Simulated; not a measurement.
# GeNCa3, a composed functional: a self-consistent calculation at fixed positions

Program: an electronic-structure code (development build), plane waves with its own PAW datasets. The cell is a known structure type with other elements put in, at an estimated volume. It was generated, and needn't be a real material.

## Input

Lengths are in Å, energies in eV and positions fractional. Keys for the starting density, mixing and convergence are left out.

```yaml
crystal:
  lattice:
    - [4.75158, 0.0, 0.0]
    - [0.0, 4.75158, 0.0]
    - [0.0, 0.0, 4.75158]
  atoms:
    - { symbol: Ge, position: [0.5, 0.5, 0.5] }
    - { symbol: "N", position: [0.0, 0.0, 0.0] }
    - { symbol: Ca, position: [0.0, 0.5, 0.5] }
    - { symbol: Ca, position: [0.5, 0.0, 0.5] }
    - { symbol: Ca, position: [0.5, 0.5, 0.0] }
kpoints:
  mp_grid: { grid: [4, 4, 4], shift: [0.0, 0.0, 0.0] }
magnetization:
  spin_polarized: false
scf:
  occupations: { method: tetrahedron }
  lower_state_search: "off"
hamiltonian:
  pseudopotentials: { kind: paw }
  xc: { exchange: { pbe: 0.87, rpbe: 0.13 }, correlation: lda }
basis:
  ecutwfc: 420
```

## Result

- Free energy: -10231.7629 eV per cell, -2046.3526 eV per atom (its zero depends on the PAW datasets)
- Valence electrons: 49
- k-points at the start of the run: 10
- Spin: not polarised

Electrons near each atom are the smooth valence density's integral over a sphere (radii in Å: Ge 1.40, N 1.02, Ca 1.40). The spheres may overlap, only waves up to 11 Å⁻¹ are summed, and the values aren't ionic charges.

| Atom | Electrons |
|---|---|
| Ge 1 | 14.05 |
| N 2 | 4.38 |
| Ca 3 | 8.87 |
| Ca 4 | 8.87 |
| Ca 5 | 8.87 |

Long-wave Fourier components of the smooth valence density, as its integral over the cell times exp(-iG·r), in electrons:

| h k l | d, Å | Re | Im |
|---|---|---|---|
| 0 0 1 | 4.752 | -15.2 | 0.00 |
| 0 1 0 | 4.752 | -15.2 | 0.00 |
| 1 0 0 | 4.752 | -15.2 | 0.00 |
| 0 1 1 | 3.360 | 8.30 | 0.00 |
| 0 1 -1 | 3.360 | 8.30 | 0.00 |
| 1 0 1 | 3.360 | 8.30 | 0.00 |
| 1 0 -1 | 3.360 | 8.30 | 0.00 |
| 1 1 0 | 3.360 | 8.30 | 0.00 |
| 1 -1 0 | 3.360 | 8.30 | 0.00 |
| 1 1 1 | 2.743 | 9.60 | 0.00 |
| 1 1 -1 | 2.743 | 9.60 | 0.00 |
| 1 -1 1 | 2.743 | 9.60 | 0.00 |
| 1 -1 -1 | 2.743 | 9.60 | 0.00 |
| 0 0 2 | 2.376 | 24.4 | 0.00 |

This state isn't known to be the ground state.
